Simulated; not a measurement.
# RbAgHg4Ti2, a composed functional: a self-consistent calculation at fixed positions

Program: an electronic-structure code (development build), plane waves with its own PAW datasets. The cell is a crystal's, with a point defect. It was generated, and needn't be a real material.

## Input

Lengths are in Å, energies in eV and positions fractional. Keys for the starting density, mixing and convergence are left out.

```yaml
crystal:
  lattice:
    - [4.45538, -0.203991, 0.082184]
    - [-0.123589, 4.410868, 4.146992]
    - [0.284392, -4.595145, 4.335354]
  atoms:
    - { symbol: Rb, position: [0.004931, 0.001626, 0.021324] }
    - { symbol: Ag, position: [0.992566, 0.504247, 0.494688] }
    - { symbol: Hg, position: [0.00136, 0.500848, 0.96104] }
    - { symbol: Hg, position: [0.027549, 0.969455, 0.471996] }
    - { symbol: Hg, position: [0.500656, 0.252945, 0.235987] }
    - { symbol: Hg, position: [0.472227, 0.756653, 0.77248] }
    - { symbol: Ti, position: [0.464553, 0.758354, 0.258821] }
    - { symbol: Ti, position: [0.522774, 0.264093, 0.740316] }
kpoints:
  mp_grid: { grid: [4, 3, 3], shift: [0.0, 0.5, 0.5] }
magnetization:
  spin_polarized: false
scf:
  occupations: { method: fermi_dirac }
  lower_state_search: "off"
hamiltonian:
  pseudopotentials: { kind: paw }
  xc: { exchange: { rpw86: 0.37, pbe: 0.63 }, correlation: lyp }
basis:
  ecutwfc: 420
```

## Result

- Free energy: -71211.9562 eV per cell, -8901.4945 eV per atom (its zero depends on the PAW datasets)
- Energy extrapolated to zero smearing: -71211.8051 eV per cell
- Valence electrons: 132
- k-points at the start of the run: 19
- Spin: not polarised

Electrons near each atom are the smooth valence density's integral over a sphere (radii in Å: Rb 1.40, Ag 1.40, Hg 1.40, Ti 1.40). The spheres may overlap, only waves up to 11 Å⁻¹ are summed, and the values aren't ionic charges.

| Atom | Electrons |
|---|---|
| Rb 1 | 7.75 |
| Ag 2 | 18.08 |
| Hg 3 | 18.73 |
| Hg 4 | 18.75 |
| Hg 5 | 18.70 |
| Hg 6 | 18.72 |
| Ti 7 | 10.71 |
| Ti 8 | 10.61 |

Long-wave Fourier components of the smooth valence density, as its integral over the cell times exp(-iG·r), in electrons:

| h k l | d, Å | Re | Im |
|---|---|---|---|
| 0 0 1 | 6.287 | -7.36 | -0.48 |
| 0 1 0 | 6.040 | -10.1 | 3.84 |
| 0 1 -1 | 4.486 | 3.47 | 4.75 |
| 1 0 0 | 4.439 | 3.38 | -5.75 |
| 0 1 1 | 4.236 | -21.4 | -9.53 |
| 1 0 1 | 3.788 | -12.6 | 1.22 |
| 1 -1 0 | 3.640 | -15.7 | -6.86 |
| 1 1 0 | 3.518 | -3.62 | -0.03 |
| 1 0 -1 | 3.484 | -10.4 | 1.12 |
| 1 -1 1 | 3.308 | -19.8 | -0.59 |
| 0 0 2 | 3.144 | 0.77 | 11.6 |
| 1 1 1 | 3.119 | 3.07 | -4.36 |
| 1 1 -1 | 3.023 | -18.3 | 2.94 |
| 0 2 0 | 3.020 | 1.66 | 7.41 |

This state isn't known to be the ground state.
